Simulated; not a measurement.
# Rb2O2, PBE: a self-consistent calculation at fixed positions

Program: an electronic-structure code (development build), plane waves with its own PAW datasets. The cell is strained, with displaced atoms. It was generated, and needn't be a real material.

## Input

Lengths are in Å, energies in eV and positions fractional. Keys for the starting density, mixing and convergence are left out.

```yaml
crystal:
  lattice:
    - [-2.075274, 3.558483, 3.049592]
    - [4.200108, 0.054165, -0.029253]
    - [2.166495, 3.488395, -2.90266]
  atoms:
    - { symbol: Rb, position: [0.241923, 0.001548, 0.233618] }
    - { symbol: Rb, position: [0.724732, 0.020999, 0.726505] }
    - { symbol: O, position: [0.342256, 0.362833, 0.636645] }
    - { symbol: O, position: [0.622437, 0.625058, 0.374959] }
kpoints:
  mp_grid: { grid: [4, 5, 4], shift: [0.0, 0.0, 0.0] }
magnetization:
  spin_polarized: false
scf:
  occupations: { method: fermi_dirac }
  lower_state_search: "off"
hamiltonian:
  pseudopotentials: { kind: paw }
  xc: pbe
basis:
  ecutwfc: 420
```

## Result

- Free energy: -7668.3987 eV per cell, -1917.0997 eV per atom (its zero depends on the PAW datasets)
- Energy extrapolated to zero smearing: -7668.3987 eV per cell
- Valence electrons: 30
- k-points at the start of the run: 42
- Spin: not polarised

Electrons near each atom are the smooth valence density's integral over a sphere (radii in Å: Rb 1.40, O 0.95). The spheres may overlap, only waves up to 11 Å⁻¹ are summed, and the values aren't ionic charges.

| Atom | Electrons |
|---|---|
| Rb 1 | 7.52 |
| Rb 2 | 7.53 |
| O 3 | 5.52 |
| O 4 | 5.52 |

Long-wave Fourier components of the smooth valence density, as its integral over the cell times exp(-iG·r), in electrons:

| h k l | d, Å | Re | Im |
|---|---|---|---|
| 1 0 0 | 4.627 | -7.60 | -0.84 |
| 0 0 1 | 4.439 | -7.63 | 0.25 |
| 0 1 1 | 3.649 | 10.4 | 0.04 |
| 1 -1 0 | 3.565 | 8.70 | 0.52 |
| 1 0 1 | 3.520 | -0.09 | -1.55 |
| 1 -1 -1 | 3.449 | 3.73 | -0.17 |
| 0 1 0 | 3.401 | 3.23 | -0.92 |
| 1 0 -1 | 2.959 | 6.68 | -0.39 |
| 1 1 1 | 2.503 | -11.0 | -1.54 |
| 2 -1 0 | 2.467 | -10.1 | -2.47 |
| 0 1 2 | 2.460 | -11.0 | -0.91 |
| 1 -1 1 | 2.392 | -10.6 | -1.88 |
| 2 -1 -1 | 2.316 | -2.27 | -0.46 |
| 2 0 0 | 2.314 | -6.82 | -1.47 |

This state isn't known to be the ground state.
